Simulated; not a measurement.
# HRb2Cl6, RPBE: a self-consistent calculation at fixed positions

Program: an electronic-structure code (development build), plane waves with its own PAW datasets. The cell is a known structure type with other elements put in, at an estimated volume. It was generated, and needn't be a real material.

## Input

Lengths are in Å, energies in eV and positions fractional. Keys for the starting density, mixing and convergence are left out.

```yaml
crystal:
  lattice:
    - [0.0, 5.070877, 5.070877]
    - [5.070877, 0.0, 5.070877]
    - [5.070877, 5.070877, 0.0]
  atoms:
    - { symbol: H, position: [0.0, 0.0, 0.0] }
    - { symbol: Rb, position: [0.25, 0.25, 0.25] }
    - { symbol: Rb, position: [0.75, 0.75, 0.75] }
    - { symbol: Cl, position: [0.76, 0.24, 0.24] }
    - { symbol: Cl, position: [0.24, 0.76, 0.24] }
    - { symbol: Cl, position: [0.24, 0.76, 0.76] }
    - { symbol: Cl, position: [0.76, 0.24, 0.76] }
    - { symbol: Cl, position: [0.24, 0.24, 0.76] }
    - { symbol: Cl, position: [0.76, 0.76, 0.24] }
kpoints:
  mp_grid: { grid: [3, 3, 3], shift: [0.0, 0.0, 0.0] }
magnetization:
  spin_polarized: false
scf:
  occupations: { method: fermi_dirac, width: 0.0257 }
  lower_state_search: "off"
hamiltonian:
  pseudopotentials: { kind: paw }
  xc: rpbe
basis:
  ecutwfc: 420
```

## Result

- Free energy: -13067.2890 eV per cell, -1451.9210 eV per atom (its zero depends on the PAW datasets)
- Energy extrapolated to zero smearing: -13067.2509 eV per cell
- Valence electrons: 61
- k-points at the start of the run: 4
- Spin: not polarised

Electrons near each atom are the smooth valence density's integral over a sphere (radii in Å: H 0.66, Rb 1.40, Cl 1.28). The spheres may overlap, only waves up to 11 Å⁻¹ are summed, and the values aren't ionic charges.

| Atom | Electrons |
|---|---|
| H 1 | 0.32 |
| Rb 2 | 7.45 |
| Rb 3 | 7.45 |
| Cl 4 | 6.01 |
| Cl 5 | 6.01 |
| Cl 6 | 6.01 |
| Cl 7 | 6.01 |
| Cl 8 | 6.01 |
| Cl 9 | 6.01 |

Long-wave Fourier components of the smooth valence density, as its integral over the cell times exp(-iG·r), in electrons:

| h k l | d, Å | Re | Im |
|---|---|---|---|
| 0 0 1 | 5.855 | 2.97 | 0.00 |
| 0 1 0 | 5.855 | 2.97 | 0.00 |
| 1 0 0 | 5.855 | 2.97 | 0.00 |
| 1 1 1 | 5.855 | 2.97 | 0.00 |
| 0 1 1 | 5.071 | -1.16 | 0.00 |
| 1 0 1 | 5.071 | -1.16 | 0.00 |
| 1 1 0 | 5.071 | -1.16 | 0.00 |
| 0 1 -1 | 3.586 | 2.17 | 0.00 |
| 1 0 -1 | 3.586 | 2.17 | 0.00 |
| 1 1 2 | 3.586 | 2.17 | 0.00 |
| 1 2 1 | 3.586 | 2.17 | 0.00 |
| 1 -1 0 | 3.586 | 2.17 | 0.00 |
| 2 1 1 | 3.586 | 2.17 | 0.00 |
| 0 0 2 | 2.928 | -27.6 | 0.00 |

This state isn't known to be the ground state.
